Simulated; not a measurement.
# In2Cd2Br2S4, PBE: a self-consistent calculation at fixed positions

Program: an electronic-structure code (development build), plane waves with its own PAW datasets. The cell is a known structure type with other elements put in, at an estimated volume. It was generated, and needn't be a real material.

## Input

Lengths are in Å, energies in eV and positions fractional. Keys for the starting density, mixing and convergence are left out.

```yaml
crystal:
  lattice:
    - [0.0, 3.965804, 0.0]
    - [6.526275, -1.982902, 0.0]
    - [0.188807, 0.0, -9.744711]
  atoms:
    - { symbol: In, position: [0.28673, 0.57346, 0.31185] }
    - { symbol: In, position: [0.71327, 0.42654, 0.68815] }
    - { symbol: Cd, position: [0.0, 0.0, 0.0] }
    - { symbol: Cd, position: [0.0, 0.0, 0.5] }
    - { symbol: Br, position: [0.36487, 0.72974, 0.92411] }
    - { symbol: Br, position: [0.63513, 0.27026, 0.07589] }
    - { symbol: S, position: [0.35424, 0.70848, 0.54971] }
    - { symbol: S, position: [0.64576, 0.29152, 0.45029] }
    - { symbol: S, position: [0.91539, 0.83078, 0.25877] }
    - { symbol: S, position: [0.08461, 0.16922, 0.74123] }
kpoints:
  mp_grid: { grid: [5, 3, 2], shift: [0.0, 0.0, 0.0] }
magnetization:
  spin_polarized: false
scf:
  occupations: { method: fermi_dirac }
  lower_state_search: "off"
hamiltonian:
  pseudopotentials: { kind: paw }
  xc: pbe
basis:
  ecutwfc: 420
```

## Result

- Free energy: -36883.8678 eV per cell, -3688.3868 eV per atom (its zero depends on the PAW datasets)
- Energy extrapolated to zero smearing: -36883.8514 eV per cell
- Valence electrons: 104
- k-points at the start of the run: 16
- Spin: not polarised

Electrons near each atom are the smooth valence density's integral over a sphere (radii in Å: In 1.40, Cd 1.40, Br 1.40, S 1.32). The spheres may overlap, only waves up to 11 Å⁻¹ are summed, and the values aren't ionic charges.

| Atom | Electrons |
|---|---|
| In 1 | 11.26 |
| In 2 | 11.26 |
| Cd 3 | 18.60 |
| Cd 4 | 18.63 |
| Br 5 | 6.06 |
| Br 6 | 6.06 |
| S 7 | 5.26 |
| S 8 | 5.26 |
| S 9 | 5.24 |
| S 10 | 5.24 |

Long-wave Fourier components of the smooth valence density, as its integral over the cell times exp(-iG·r), in electrons:

| h k l | d, Å | Re | Im |
|---|---|---|---|
| 0 0 1 | 9.745 | -8.94 | 0.00 |
| 0 1 0 | 6.525 | 16.9 | 0.00 |
| 0 1 1 | 5.471 | 17.3 | 0.00 |
| 0 1 -1 | 5.374 | -1.20 | 0.00 |
| 0 0 2 | 4.872 | 23.6 | 0.00 |
| 0 1 2 | 3.941 | 27.7 | 0.00 |
| 0 1 -2 | 3.868 | 45.3 | 0.00 |
| 1 0 0 | 3.795 | 22.9 | 0.00 |
| 1 -1 0 | 3.795 | 22.9 | 0.00 |
| 1 0 1 | 3.543 | -6.95 | 0.00 |
| 1 -1 -1 | 3.543 | -6.95 | 0.00 |
| 1 0 -1 | 3.529 | 8.24 | 0.00 |
| 1 -1 1 | 3.529 | 8.24 | 0.00 |
| 0 2 0 | 3.263 | 23.0 | 0.00 |

This state isn't known to be the ground state.
